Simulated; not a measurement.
# Cr8Ti4, PBE: a self-consistent calculation at fixed positions

Program: an electronic-structure code (development build), plane waves with its own PAW datasets. The cell is strained, with displaced atoms. It was generated, and needn't be a real material.

## Input

Lengths are in Å, energies in eV and positions fractional. Keys for the starting density, mixing and convergence are left out.

```yaml
crystal:
  lattice:
    - [5.052028, 0.076245, 0.03225]
    - [-2.459984, 4.26615, -0.002619]
    - [0.052345, 0.025312, 8.208196]
  atoms:
    - { symbol: Cr, position: [0.837238, 0.678237, 0.258156] }
    - { symbol: Cr, position: [0.160441, 0.834931, 0.757063] }
    - { symbol: Cr, position: [0.313081, 0.17441, 0.251352] }
    - { symbol: Cr, position: [0.178147, 0.32332, 0.753814] }
    - { symbol: Cr, position: [0.814683, 0.157368, 0.252414] }
    - { symbol: Cr, position: [0.655834, 0.826414, 0.744092] }
    - { symbol: Cr, position: [0.00502, 0.01385, 0.993248] }
    - { symbol: Cr, position: [0.00635, 0.003856, 0.504901] }
    - { symbol: Ti, position: [0.33544, 0.676435, 0.066141] }
    - { symbol: Ti, position: [0.66332, 0.337759, 0.572821] }
    - { symbol: Ti, position: [0.316769, 0.670225, 0.43514] }
    - { symbol: Ti, position: [0.673482, 0.354356, 0.930825] }
kpoints:
  mp_grid: { grid: [4, 4, 3], shift: [0.5, 0.0, 0.0] }
magnetization:
  spin_polarized: false
scf:
  occupations: { method: fermi_dirac }
  lower_state_search: "off"
hamiltonian:
  pseudopotentials: { kind: paw }
  xc: pbe
basis:
  ecutwfc: 420
```

## Result

- Free energy: -37020.4781 eV per cell, -3085.0398 eV per atom (its zero depends on the PAW datasets)
- Energy extrapolated to zero smearing: -37020.3000 eV per cell
- Valence electrons: 160
- k-points at the start of the run: 24
- Spin: not polarised

Electrons near each atom are the smooth valence density's integral over a sphere (radii in Å: Cr 1.40, Ti 1.40). The spheres may overlap, only waves up to 11 Å⁻¹ are summed, and the values aren't ionic charges.

| Atom | Electrons |
|---|---|
| Cr 1 | 13.65 |
| Cr 2 | 13.75 |
| Cr 3 | 13.65 |
| Cr 4 | 13.78 |
| Cr 5 | 13.63 |
| Cr 6 | 13.66 |
| Cr 7 | 13.69 |
| Cr 8 | 13.70 |
| Ti 9 | 10.76 |
| Ti 10 | 10.79 |
| Ti 11 | 10.78 |
| Ti 12 | 10.79 |

Long-wave Fourier components of the smooth valence density, as its integral over the cell times exp(-iG·r), in electrons:

| h k l | d, Å | Re | Im |
|---|---|---|---|
| 0 0 1 | 8.208 | -0.51 | 1.66 |
| 1 0 0 | 4.414 | 16.1 | -1.88 |
| 0 1 0 | 4.303 | 16.2 | 0.23 |
| 1 -1 0 | 4.299 | 18.5 | -0.94 |
| 0 0 2 | 4.104 | -21.1 | 2.28 |
| 1 0 1 | 3.911 | 6.36 | -1.64 |
| 1 0 -1 | 3.865 | -6.64 | 0.32 |
| 1 -1 1 | 3.820 | -4.18 | 2.20 |
| 0 1 1 | 3.820 | -6.23 | -1.36 |
| 0 1 -1 | 3.802 | 5.39 | 0.11 |
| 1 -1 -1 | 3.796 | 4.62 | -0.77 |
| 1 0 2 | 3.027 | 1.90 | 2.01 |
| 1 0 -2 | 2.985 | -0.06 | -3.63 |
| 1 -1 2 | 2.980 | -1.00 | 0.40 |

This state isn't known to be the ground state.
